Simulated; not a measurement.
# Se4Gd2Ag2, PBE: a self-consistent calculation at fixed positions

Program: an electronic-structure code (development build), plane waves with its own PAW datasets. The cell matches entry 1509364 of the Crystallography Open Database, at 1.000 times its volume per atom.

## Input

Lengths are in Å, energies in eV and positions fractional. Keys for the starting density, mixing and convergence are left out.

```yaml
crystal:
  lattice:
    - [-4.00460802, 4.00460802, 6.22439075]
    - [4.00460802, -4.00460802, 6.22439075]
    - [4.00460802, 4.00460802, -6.22439075]
  atoms:
    - { symbol: Se, position: [0.77, 0.77, 0.0] }
    - { symbol: Se, position: [0.52, 0.02, 0.5] }
    - { symbol: Gd, position: [0.0, 0.0, 0.0], spin: 7.0 }
    - { symbol: Gd, position: [0.75, 0.25, 0.5], spin: -7.0 }
    - { symbol: Ag, position: [0.54, 0.54, 0.0] }
    - { symbol: Ag, position: [0.29, 0.79, 0.5] }
    - { symbol: Se, position: [0.23, 0.23, 0.0] }
    - { symbol: Se, position: [0.98, 0.48, 0.5] }
kpoints:
  mp_grid: { grid: [3, 3, 3], shift: [0.5, 0.5, 0.5] }
magnetization:
  spin_polarized: true
scf:
  occupations: { method: cold, width: 0.0203 }
hamiltonian:
  pseudopotentials: { kind: paw }
  xc: pbe
basis:
  ecutwfc: 420
```

## Result

- Free energy: -55722.9268 eV per cell, -6965.3659 eV per atom (its zero depends on the PAW datasets)
- Energy extrapolated to zero smearing: -55722.9268 eV per cell
- Valence electrons: 138
- k-points at the start of the run: 14 (the crystal's symmetry wasn't imposed)
- Spin: collinear
- Total spin moment of the cell: about 0.0 μB

Electrons near each atom are the smooth valence density's integral over a sphere (radii in Å: Se 1.40, Gd 1.40, Ag 1.40). The spheres may overlap, only waves up to 11 Å⁻¹ are summed, and the values aren't ionic charges. The spin moments are the program's own, from other spheres that don't overlap.

| Atom | Electrons | Spin moment, μB |
|---|---|---|
| Se 1 | 14.85 | 0.02 |
| Se 2 | 14.85 | -0.02 |
| Gd 3 | 15.47 | 6.79 |
| Gd 4 | 15.47 | -6.79 |
| Ag 5 | 17.68 | 0.00 |
| Ag 6 | 17.68 | 0.00 |
| Se 7 | 14.83 | 0.03 |
| Se 8 | 14.83 | -0.03 |

Long-wave Fourier components of the smooth valence density, as its integral over the cell times exp(-iG·r), in electrons:

| h k l | d, Å | Re | Im |
|---|---|---|---|
| 1 0 -1 | 6.736 | 6.64 | 1.88 |
| 0 1 0 | 6.736 | 6.64 | 1.88 |
| 0 1 -1 | 6.736 | -1.88 | 6.64 |
| 1 0 0 | 6.736 | -1.88 | 6.64 |
| 1 1 -2 | 4.189 | 1.76 | -14.7 |
| 2 0 -1 | 4.189 | 1.76 | -14.7 |
| 0 2 -1 | 4.189 | 1.76 | -14.7 |
| 1 1 0 | 4.189 | 1.76 | -14.7 |
| 1 -1 -1 | 4.005 | 106 | 0.00 |
| 1 -1 1 | 4.005 | 106 | 0.00 |
| 2 1 -2 | 3.684 | -17.5 | 2.06 |
| 1 2 -2 | 3.684 | 2.06 | 17.5 |
| 1 2 -1 | 3.684 | -17.5 | 2.06 |
| 2 1 -1 | 3.684 | 2.06 | 17.5 |

This state isn't known to be the ground state.
